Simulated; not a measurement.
# Sr6Tl8Mn6C2, r2SCAN: a self-consistent calculation at fixed positions

Program: an electronic-structure code (development build), plane waves with its own PAW datasets. The cell is a stack of two films. It was generated, and needn't be a real material.

## Input

Lengths are in Å, energies in eV and positions fractional. Keys for the starting density, mixing and convergence are left out.

```yaml
crystal:
  lattice:
    - [4.137603, 0.015305, 0.022193]
    - [-0.015305, -4.102652, 0.074324]
    - [0.178053, -0.596308, 33.477722]
  atoms:
    - { symbol: Sr, position: [0.481611, 0.548538, 0.09381], spin: 0.0 }
    - { symbol: Sr, position: [0.506349, 0.580373, 0.212017], spin: 0.0 }
    - { symbol: Sr, position: [0.515809, 0.542649, 0.329993], spin: 0.0 }
    - { symbol: Sr, position: [0.5216, 0.577366, 0.453508], spin: 0.0 }
    - { symbol: Sr, position: [0.525732, 0.560991, 0.569824], spin: 0.0 }
    - { symbol: Sr, position: [0.487593, 0.595437, 0.694222], spin: 0.0 }
    - { symbol: Tl, position: [0.972509, 0.058879, 0.030455], spin: 0.0 }
    - { symbol: Tl, position: [0.994732, 0.067459, 0.151347], spin: 0.0 }
    - { symbol: Tl, position: [0.994896, 0.074171, 0.274363], spin: 0.0 }
    - { symbol: Tl, position: [0.000419, 0.069615, 0.389831], spin: 0.0 }
    - { symbol: Tl, position: [0.984329, 0.087851, 0.510897], spin: 0.0 }
    - { symbol: Tl, position: [0.996121, 0.053106, 0.631008], spin: 0.0 }
    - { symbol: Tl, position: [0.808348, 0.779803, 0.834303], spin: 0.0 }
    - { symbol: Tl, position: [0.776629, 0.755722, 0.969067], spin: 0.0 }
    - { symbol: Mn, position: [0.795057, 0.282708, 0.772116], spin: 4.5 }
    - { symbol: Mn, position: [0.814621, 0.25384, 0.898747], spin: 4.5 }
    - { symbol: Mn, position: [0.289872, 0.254724, 0.83348], spin: 4.5 }
    - { symbol: Mn, position: [0.308055, 0.235439, 0.967327], spin: 4.5 }
    - { symbol: Mn, position: [0.280891, 0.77414, 0.771926], spin: 4.5 }
    - { symbol: Mn, position: [0.320173, 0.758164, 0.899515], spin: 4.5 }
    - { symbol: C, position: [0.308529, 0.258202, 0.771665], spin: 0.0 }
    - { symbol: C, position: [0.315085, 0.239654, 0.902877], spin: 0.0 }
kpoints:
  mp_grid: { grid: [4, 5, 1], shift: [0.5, 0.5, 0.5] }
magnetization:
  spin_polarized: true
scf:
  occupations: { method: fermi_dirac }
hamiltonian:
  pseudopotentials: { kind: paw }
  xc: r2scan
basis:
  ecutwfc: 500
```

## Result

- Free energy: -136930.0358 eV per cell, -6224.0925 eV per atom (its zero depends on the PAW datasets)
- Energy extrapolated to zero smearing: -136929.8873 eV per cell
- Valence electrons: 262
- k-points at the start of the run: 10
- Spin: collinear

Electrons near each atom are the smooth valence density's integral over a sphere (radii in Å: Sr 1.40, Tl 1.40, Mn 1.40, C 1.06). The spheres may overlap, only waves up to 11 Å⁻¹ are summed, and the values aren't ionic charges. The spin moments are the program's own, from other spheres that don't overlap.

| Atom | Electrons | Spin moment, μB |
|---|---|---|
| Sr 1 | 7.99 | -0.01 |
| Sr 2 | 7.99 | 0.01 |
| Sr 3 | 8.01 | 0.00 |
| Sr 4 | 8.00 | 0.00 |
| Sr 5 | 8.00 | 0.00 |
| Sr 6 | 8.03 | 0.01 |
| Tl 7 | 11.47 | -0.01 |
| Tl 8 | 11.34 | 0.01 |
| Tl 9 | 11.33 | -0.01 |
| Tl 10 | 11.31 | 0.00 |
| Tl 11 | 11.34 | 0.00 |
| Tl 12 | 11.31 | -0.01 |
| Tl 13 | 11.54 | -0.07 |
| Tl 14 | 11.52 | -0.04 |
| Mn 15 | 14.40 | 3.43 |
| Mn 16 | 14.39 | 3.44 |
| Mn 17 | 14.31 | 3.49 |
| Mn 18 | 14.19 | 3.59 |
| Mn 19 | 14.48 | 3.34 |
| Mn 20 | 14.44 | 3.31 |
| C 21 | 3.91 | -0.19 |
| C 22 | 3.91 | -0.20 |

Long-wave Fourier components of the smooth valence density, as its integral over the cell times exp(-iG·r), in electrons:

| h k l | d, Å | Re | Im |
|---|---|---|---|
| 0 0 1 | 33.460 | 43.9 | 46.4 |
| 0 0 2 | 16.730 | -4.04 | 47.3 |
| 0 0 3 | 11.153 | -19.7 | 12.5 |
| 0 0 4 | 8.365 | 1.95 | -5.65 |
| 0 0 5 | 6.692 | 10.6 | 13.8 |
| 0 0 6 | 5.577 | -3.10 | 21.3 |
| 0 0 7 | 4.780 | -13.8 | -2.90 |
| 0 0 8 | 4.183 | 17.7 | -25.1 |
| 1 0 0 | 4.137 | 13.5 | -6.50 |
| 1 0 1 | 4.112 | 5.59 | -18.0 |
| 1 0 -1 | 4.101 | -12.8 | 1.64 |
| 0 1 0 | 4.101 | 18.5 | -19.7 |
| 0 1 1 | 4.088 | 5.64 | -12.7 |
| 0 1 -1 | 4.053 | 0.80 | -1.15 |

This state isn't known to be the ground state.
